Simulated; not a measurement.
# S4C2O5, r2SCAN: a self-consistent calculation at fixed positions

Program: an electronic-structure code (development build), plane waves with its own PAW datasets. The cell is a crystal's, with a point defect. It was generated, and needn't be a real material.

## Input

Lengths are in Å, energies in eV and positions fractional. Keys for the starting density, mixing and convergence are left out.

```yaml
crystal:
  lattice:
    - [4.48711, 2.71255, -0.033621]
    - [4.494925, -2.725841, 0.069057]
    - [1.175366, 0.114347, -5.865016]
  atoms:
    - { symbol: S, position: [0.007911, 0.007158, 0.994625] }
    - { symbol: S, position: [0.969322, 0.021727, 0.503935] }
    - { symbol: S, position: [0.655865, 0.70079, 0.252918] }
    - { symbol: S, position: [0.342282, 0.309042, 0.749763] }
    - { symbol: C, position: [0.656469, 0.663972, 0.733848] }
    - { symbol: C, position: [0.34602, 0.340533, 0.261587] }
    - { symbol: O, position: [0.381473, 0.789571, 0.714275] }
    - { symbol: O, position: [0.191198, 0.605904, 0.298482] }
    - { symbol: O, position: [0.604643, 0.185012, 0.289994] }
    - { symbol: O, position: [0.821232, 0.393317, 0.705711] }
    - { symbol: O, position: [0.203245, 0.21979, 0.171499] }
kpoints:
  mp_grid: { grid: [4, 4, 3], shift: [0.0, 0.0, 0.5] }
magnetization:
  spin_polarized: false
scf:
  occupations: { method: gaussian, width: 0.0488 }
  lower_state_search: "off"
hamiltonian:
  pseudopotentials: { kind: paw }
  xc: r2scan
basis:
  ecutwfc: 500
```

## Result

- Free energy: -6947.3050 eV per cell, -631.5732 eV per atom (its zero depends on the PAW datasets)
- Energy extrapolated to zero smearing: -6947.2995 eV per cell
- Valence electrons: 62
- k-points at the start of the run: 26
- Spin: not polarised

Electrons near each atom are the smooth valence density's integral over a sphere (radii in Å: S 1.32, C 1.06, O 0.95). The spheres may overlap, only waves up to 11 Å⁻¹ are summed, and the values aren't ionic charges.

| Atom | Electrons |
|---|---|
| S 1 | 4.76 |
| S 2 | 4.77 |
| S 3 | 4.77 |
| S 4 | 4.82 |
| C 5 | 4.86 |
| C 6 | 5.78 |
| O 7 | 5.80 |
| O 8 | 5.87 |
| O 9 | 5.94 |
| O 10 | 5.81 |
| O 11 | 5.69 |

Long-wave Fourier components of the smooth valence density, as its integral over the cell times exp(-iG·r), in electrons:

| h k l | d, Å | Re | Im |
|---|---|---|---|
| 0 0 1 | 5.866 | -3.77 | -4.47 |
| 0 1 0 | 4.648 | -1.62 | -5.40 |
| 1 0 0 | 4.605 | -2.08 | -4.91 |
| 1 1 0 | 4.407 | 2.31 | -1.93 |
| 1 1 1 | 3.903 | 11.6 | 2.98 |
| 1 0 1 | 3.883 | -3.48 | -3.41 |
| 0 1 1 | 3.771 | -3.08 | -3.53 |
| 0 1 -1 | 3.527 | 7.42 | -0.66 |
| 1 0 -1 | 3.408 | 6.81 | -2.33 |
| 1 1 -1 | 3.236 | -17.3 | -6.02 |
| 0 0 2 | 2.933 | -21.2 | -3.14 |
| 1 -1 0 | 2.718 | 1.35 | 1.82 |
| 1 1 2 | 2.693 | -4.46 | 3.63 |
| 1 0 2 | 2.639 | 8.70 | 1.44 |

This state isn't known to be the ground state.
